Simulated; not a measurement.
# PtH3, a composed functional: a self-consistent calculation at fixed positions

Program: an electronic-structure code (development build), plane waves with its own PAW datasets. The cell is a known structure type with other elements put in, then strained and with its atoms displaced. It was generated, and needn't be a real material.

## Input

Lengths are in Å, energies in eV and positions fractional. Keys for the starting density, mixing and convergence are left out.

```yaml
crystal:
  lattice:
    - [3.268897, -0.001723, 0.045114]
    - [-0.001723, 3.200207, 0.026858]
    - [0.045114, 0.026858, 3.19101]
  atoms:
    - { symbol: Pt, position: [0.993788, 0.006985, 0.023425] }
    - { symbol: H, position: [0.970721, 0.49001, 0.531385] }
    - { symbol: H, position: [0.493068, 0.996431, 0.494441] }
    - { symbol: H, position: [0.482949, 0.489096, 0.005854] }
kpoints:
  mp_grid: { grid: [6, 6, 6], shift: [0.0, 0.5, 0.5] }
magnetization:
  spin_polarized: false
scf:
  occupations: { method: gaussian, width: 0.2546 }
  lower_state_search: "off"
hamiltonian:
  pseudopotentials: { kind: paw }
  xc: { exchange: { slater: 0.41, pbe: 0.59 }, correlation: pbe }
basis:
  ecutwfc: 420
```

## Result

- Free energy: -12415.6904 eV per cell, -3103.9226 eV per atom (its zero depends on the PAW datasets)
- Energy extrapolated to zero smearing: -12415.6749 eV per cell
- Valence electrons: 21
- k-points at the start of the run: 108
- Spin: not polarised

Electrons near each atom are the smooth valence density's integral over a sphere (radii in Å: Pt 1.40, H 0.66). The spheres may overlap, only waves up to 11 Å⁻¹ are summed, and the values aren't ionic charges.

| Atom | Electrons |
|---|---|
| Pt 1 | 16.67 |
| H 2 | 0.46 |
| H 3 | 0.46 |
| H 4 | 0.46 |

Long-wave Fourier components of the smooth valence density, as its integral over the cell times exp(-iG·r), in electrons:

| h k l | d, Å | Re | Im |
|---|---|---|---|
| 1 0 0 | 3.268 | 11.0 | 0.47 |
| 0 1 0 | 3.200 | 10.8 | -0.58 |
| 0 0 1 | 3.190 | 10.7 | -1.60 |
| 1 0 1 | 2.315 | 7.55 | -0.85 |
| 1 -1 0 | 2.288 | 7.44 | 0.62 |
| 1 1 0 | 2.285 | 7.45 | -0.09 |
| 0 1 1 | 2.278 | 7.27 | -1.59 |
| 1 0 -1 | 2.251 | 7.19 | 1.21 |
| 0 1 -1 | 2.240 | 7.19 | 0.85 |
| 1 1 1 | 1.886 | 6.48 | -0.78 |
| 1 -1 1 | 1.866 | 6.40 | -0.37 |
| 1 -1 -1 | 1.853 | 6.16 | 1.35 |
| 1 1 -1 | 1.830 | 6.09 | 0.94 |
| 2 0 0 | 1.634 | 4.77 | 0.47 |

This state isn't known to be the ground state.
